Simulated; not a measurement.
# Cu2W2O8, r2SCAN with spin-orbit coupling: a self-consistent calculation at fixed positions

Program: an electronic-structure code (development build), plane waves with its own PAW datasets. The cell matches entry 4000806 of the Crystallography Open Database, at 0.984 times its volume per atom.

## Input

Lengths are in Å, energies in eV and positions fractional. Keys for the starting density, mixing and convergence are left out.

```yaml
crystal:
  lattice:
    - [4.594715, 0.0, 0.0]
    - [0.529934, 5.690923, 0.0]
    - [-0.124763, -0.10183, 4.827733]
  atoms:
    - { symbol: Cu, position: [0.4977, 0.6621, 0.2458] }
    - { symbol: Cu, position: [0.5023, 0.3379, 0.7542] }
    - { symbol: W, position: [0.01607, 0.1769, 0.25208] }
    - { symbol: W, position: [0.98393, 0.8231, 0.74792] }
    - { symbol: O, position: [0.2526, 0.358, 0.4232] }
    - { symbol: O, position: [0.7474, 0.642, 0.5768] }
    - { symbol: O, position: [0.2178, 0.888, 0.4306] }
    - { symbol: O, position: [0.7822, 0.112, 0.5694] }
    - { symbol: O, position: [0.7388, 0.387, 0.0941] }
    - { symbol: O, position: [0.2612, 0.613, 0.9059] }
    - { symbol: O, position: [0.7763, 0.904, 0.0613] }
    - { symbol: O, position: [0.2237, 0.096, 0.9387] }
kpoints:
  mp_grid: { grid: [4, 3, 4], shift: [0.5, 0.5, 0.0] }
magnetization:
  noncollinear: true
  spin_orbit: true
scf:
  occupations: { method: fermi_dirac, width: 0.0114 }
hamiltonian:
  pseudopotentials: { kind: paw_fr }
  xc: r2scan
basis:
  ecutwfc: 500
```

## Result

- Free energy: -38553.5340 eV per cell, -3212.7945 eV per atom (its zero depends on the PAW datasets)
- Energy extrapolated to zero smearing: -38553.5321 eV per cell
- Valence electrons: 114
- k-points at the start of the run: 24
- Spin: spinor wavefunctions, with every site's spin moment under 0.01 μB

Electrons near each atom are the smooth valence density's integral over a sphere (radii in Å: Cu 1.40, W 1.40, O 0.95). The spheres may overlap, only waves up to 11 Å⁻¹ are summed, and the values aren't ionic charges.

| Atom | Electrons |
|---|---|
| Cu 1 | 18.95 |
| Cu 2 | 18.95 |
| W 3 | 13.78 |
| W 4 | 13.78 |
| O 5 | 5.85 |
| O 6 | 5.85 |
| O 7 | 5.84 |
| O 8 | 5.84 |
| O 9 | 5.81 |
| O 10 | 5.81 |
| O 11 | 5.82 |
| O 12 | 5.82 |

Long-wave Fourier components of the smooth valence density, as its integral over the cell times exp(-iG·r), in electrons:

| h k l | d, Å | Re | Im |
|---|---|---|---|
| 0 1 0 | 5.690 | -6.00 | 0.00 |
| 0 0 1 | 4.828 | 0.26 | 0.00 |
| 1 0 0 | 4.574 | -10.3 | 0.00 |
| 1 1 0 | 3.737 | 25.8 | 0.00 |
| 0 1 -1 | 3.720 | -9.27 | 0.00 |
| 0 1 1 | 3.643 | 8.28 | 0.00 |
| 1 -1 0 | 3.414 | 28.0 | 0.00 |
| 1 0 -1 | 3.360 | -0.08 | 0.00 |
| 1 0 1 | 3.281 | -3.25 | 0.00 |
| 1 1 -1 | 3.004 | 39.5 | 0.00 |
| 1 1 1 | 2.909 | -35.3 | 0.00 |
| 0 2 0 | 2.845 | -16.9 | 0.00 |
| 1 -1 -1 | 2.794 | -33.5 | 0.00 |
| 1 -1 1 | 2.781 | 32.1 | 0.00 |

A later search on this cell and these settings reached a lower state, so the state above isn't the ground state.
